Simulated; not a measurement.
# Sr4Pd3In2, r2SCAN: a self-consistent calculation at fixed positions

Program: an electronic-structure code (development build), plane waves with its own PAW datasets. The cell is a crystal's, with a point defect. It was generated, and needn't be a real material.

## Input

Lengths are in Å, energies in eV and positions fractional. Keys for the starting density, mixing and convergence are left out.

```yaml
crystal:
  lattice:
    - [0.003137, 5.792904, -0.13692]
    - [5.2782, -2.893726, 0.124962]
    - [1.890984, 0.184119, -8.118326]
  atoms:
    - { symbol: Sr, position: [0.461645, 0.682941, 0.640423] }
    - { symbol: Sr, position: [0.788666, 0.280853, 0.856548] }
    - { symbol: Sr, position: [0.503195, 0.294042, 0.354102] }
    - { symbol: Sr, position: [0.196, 0.691627, 0.146709] }
    - { symbol: Pd, position: [0.991548, 0.717256, 0.50781] }
    - { symbol: Pd, position: [0.717565, 0.732724, 0.996861] }
    - { symbol: Pd, position: [0.989704, 0.265623, 0.487435] }
    - { symbol: In, position: [0.163073, 0.015882, 0.758959] }
    - { symbol: In, position: [0.878614, 0.000316, 0.255034] }
kpoints:
  mp_grid: { grid: [4, 4, 3], shift: [0.0, 0.5, 0.5] }
magnetization:
  spin_polarized: false
scf:
  occupations: { method: fermi_dirac, width: 0.0442 }
  lower_state_search: "off"
hamiltonian:
  pseudopotentials: { kind: paw }
  xc: r2scan
basis:
  ecutwfc: 500
```

## Result

- Free energy: -46406.4906 eV per cell, -5156.2767 eV per atom (its zero depends on the PAW datasets)
- Energy extrapolated to zero smearing: -46406.4764 eV per cell
- Valence electrons: 120
- k-points at the start of the run: 24
- Spin: not polarised

Electrons near each atom are the smooth valence density's integral over a sphere (radii in Å: Sr 1.40, Pd 1.40, In 1.40). The spheres may overlap, only waves up to 11 Å⁻¹ are summed, and the values aren't ionic charges.

| Atom | Electrons |
|---|---|
| Sr 1 | 8.06 |
| Sr 2 | 8.04 |
| Sr 3 | 8.06 |
| Sr 4 | 8.05 |
| Pd 5 | 17.31 |
| Pd 6 | 17.28 |
| Pd 7 | 17.34 |
| In 8 | 11.51 |
| In 9 | 11.56 |

Long-wave Fourier components of the smooth valence density, as its integral over the cell times exp(-iG·r), in electrons:

| h k l | d, Å | Re | Im |
|---|---|---|---|
| 0 0 1 | 8.132 | -16.8 | -0.46 |
| 0 1 0 | 5.155 | 5.79 | 13.4 |
| 1 -1 0 | 5.067 | 13.3 | 0.98 |
| 1 0 0 | 5.027 | 30.7 | 13.8 |
| 0 1 1 | 4.855 | 2.97 | 15.2 |
| 1 0 1 | 4.585 | -15.6 | 10.5 |
| 1 -1 -1 | 4.434 | 3.20 | 2.02 |
| 1 -1 1 | 4.178 | 16.0 | -0.26 |
| 0 0 2 | 4.066 | 17.4 | 3.05 |
| 1 0 -1 | 4.022 | -27.5 | 15.2 |
| 0 1 -1 | 3.981 | 4.41 | 13.7 |
| 0 1 2 | 3.593 | 2.22 | 17.4 |
| 1 0 2 | 3.414 | 2.76 | 16.7 |
| 1 -1 -2 | 3.279 | -6.88 | 0.57 |

This state isn't known to be the ground state.
